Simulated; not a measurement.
# RhV2O6, RPBE with spin-orbit coupling: a self-consistent calculation at fixed positions

Program: an electronic-structure code (development build), plane waves with its own PAW datasets. The cell is a known structure type with other elements put in, at an estimated volume. It was generated, and needn't be a real material.

## Input

Lengths are in Å, energies in eV and positions fractional. Keys for the starting density, mixing and convergence are left out.

```yaml
crystal:
  lattice:
    - [0.0, 3.584177, 0.0]
    - [4.709112, -1.792089, 0.0]
    - [2.639566, 0.0, -6.328683]
  atoms:
    - { symbol: Rh, position: [0.0, 0.0, 0.0] }
    - { symbol: V, position: [0.8094, 0.6188, 0.6476] }
    - { symbol: V, position: [0.1906, 0.3812, 0.3524] }
    - { symbol: O, position: [0.657, 0.314, 0.8841] }
    - { symbol: O, position: [0.343, 0.686, 0.1159] }
    - { symbol: O, position: [0.9656, 0.9312, 0.7116] }
    - { symbol: O, position: [0.0344, 0.0688, 0.2884] }
    - { symbol: O, position: [0.6939, 0.3878, 0.436] }
    - { symbol: O, position: [0.3061, 0.6122, 0.564] }
kpoints:
  mp_grid: { grid: [5, 4, 3], shift: [0.5, 0.5, 0.5] }
magnetization:
  noncollinear: true
  spin_orbit: true
scf:
  occupations: { method: fermi_dirac }
hamiltonian:
  pseudopotentials: { kind: paw_fr }
  xc: rpbe
basis:
  ecutwfc: 420
```

## Result

- Free energy: -15662.8283 eV per cell, -1740.3143 eV per atom (its zero depends on the PAW datasets)
- Energy extrapolated to zero smearing: -15662.7532 eV per cell
- Valence electrons: 79
- k-points at the start of the run: 30
- Spin: spinor wavefunctions, with every site's spin moment under 0.01 μB

Electrons near each atom are the smooth valence density's integral over a sphere (radii in Å: Rh 1.40, V 1.40, O 0.95). The spheres may overlap, only waves up to 11 Å⁻¹ are summed, and the values aren't ionic charges.

| Atom | Electrons |
|---|---|
| Rh 1 | 15.89 |
| V 2 | 14.08 |
| V 3 | 14.08 |
| O 4 | 5.66 |
| O 5 | 5.66 |
| O 6 | 5.69 |
| O 7 | 5.69 |
| O 8 | 5.75 |
| O 9 | 5.75 |

Long-wave Fourier components of the smooth valence density, as its integral over the cell times exp(-iG·r), in electrons:

| h k l | d, Å | Re | Im |
|---|---|---|---|
| 0 0 1 | 6.329 | -3.31 | 0.00 |
| 0 1 1 | 4.476 | 12.8 | 0.00 |
| 0 1 0 | 4.346 | -4.05 | 0.00 |
| 1 0 0 | 3.313 | 18.4 | 0.00 |
| 1 -1 0 | 3.313 | 18.4 | 0.00 |
| 0 1 2 | 3.214 | 27.6 | 0.00 |
| 0 0 2 | 3.164 | 5.51 | 0.00 |
| 1 0 1 | 3.130 | -11.7 | 0.00 |
| 1 -1 -1 | 3.130 | -11.7 | 0.00 |
| 0 1 -1 | 3.073 | 29.3 | 0.00 |
| 1 0 -1 | 2.773 | 18.7 | 0.00 |
| 1 -1 1 | 2.773 | 18.7 | 0.00 |
| 1 0 2 | 2.477 | 0.26 | 0.00 |
| 1 -1 -2 | 2.477 | 0.26 | 0.00 |

This state isn't known to be the ground state.
